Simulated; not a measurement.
# Te10Hf2, a composed functional: a self-consistent calculation at fixed positions

Program: an electronic-structure code (development build), plane waves with its own PAW datasets. The cell is strained, with displaced atoms. It was generated, and needn't be a real material.

## Input

Lengths are in Å, energies in eV and positions fractional. Keys for the starting density, mixing and convergence are left out.

```yaml
crystal:
  lattice:
    - [4.038621, 0.017177, -0.037415]
    - [1.987994, -7.414279, -0.012392]
    - [0.129258, 0.011967, -13.744412]
  atoms:
    - { symbol: Te, position: [0.664174, 0.66486, 0.739439] }
    - { symbol: Te, position: [0.342635, 0.339405, 0.252625] }
    - { symbol: Te, position: [0.236241, 0.58574, 0.560802] }
    - { symbol: Te, position: [0.841454, 0.416319, 0.062986] }
    - { symbol: Te, position: [0.777874, 0.417769, 0.43407] }
    - { symbol: Te, position: [0.220389, 0.563549, 0.94786] }
    - { symbol: Hf, position: [0.358662, 0.33703, 0.75954] }
    - { symbol: Hf, position: [0.719356, 0.601559, 0.252139] }
    - { symbol: Te, position: [0.916502, 0.153684, 0.866774] }
    - { symbol: Te, position: [0.060302, 0.838833, 0.351516] }
    - { symbol: Te, position: [0.060527, 0.861474, 0.140692] }
    - { symbol: Te, position: [0.916111, 0.139184, 0.661651] }
kpoints:
  mp_grid: { grid: [5, 3, 2], shift: [0.0, 0.5, 0.5] }
magnetization:
  spin_polarized: false
scf:
  occupations: { method: fermi_dirac }
  lower_state_search: "off"
hamiltonian:
  pseudopotentials: { kind: paw }
  xc: { exchange: r2scan, correlation: pbe }
basis:
  ecutwfc: 500
```

## Result

- Free energy: -101410.5791 eV per cell, -8450.8816 eV per atom (its zero depends on the PAW datasets)
- Energy extrapolated to zero smearing: -101410.5664 eV per cell
- Valence electrons: 212
- k-points at the start of the run: 15
- Spin: not polarised

Electrons near each atom are the smooth valence density's integral over a sphere (radii in Å: Te 1.40, Hf 1.40). The spheres may overlap, only waves up to 11 Å⁻¹ are summed, and the values aren't ionic charges.

| Atom | Electrons |
|---|---|
| Te 1 | 14.05 |
| Te 2 | 14.21 |
| Te 3 | 13.98 |
| Te 4 | 14.12 |
| Te 5 | 14.09 |
| Te 6 | 14.10 |
| Hf 7 | 23.85 |
| Hf 8 | 23.88 |
| Te 9 | 14.16 |
| Te 10 | 14.08 |
| Te 11 | 14.03 |
| Te 12 | 14.17 |

Long-wave Fourier components of the smooth valence density, as its integral over the cell times exp(-iG·r), in electrons:

| h k l | d, Å | Re | Im |
|---|---|---|---|
| 0 0 1 | 13.743 | 3.09 | -1.30 |
| 0 1 0 | 7.423 | -62.8 | -6.91 |
| 0 0 2 | 6.871 | -49.2 | 2.31 |
| 0 1 -1 | 6.535 | -34.6 | -14.4 |
| 0 1 1 | 6.527 | 36.6 | 2.54 |
| 0 1 -2 | 5.046 | -4.54 | 8.58 |
| 0 1 2 | 5.038 | 7.92 | 2.83 |
| 0 0 3 | 4.581 | 5.52 | -2.65 |
| 1 0 0 | 3.905 | 23.4 | 5.65 |
| 0 1 -3 | 3.901 | 14.0 | 11.3 |
| 0 1 3 | 3.896 | -16.5 | -1.30 |
| 1 1 0 | 3.888 | 25.1 | 3.75 |
| 1 0 1 | 3.775 | 22.3 | -13.8 |
| 1 1 1 | 3.759 | -19.8 | 4.58 |

This state isn't known to be the ground state.
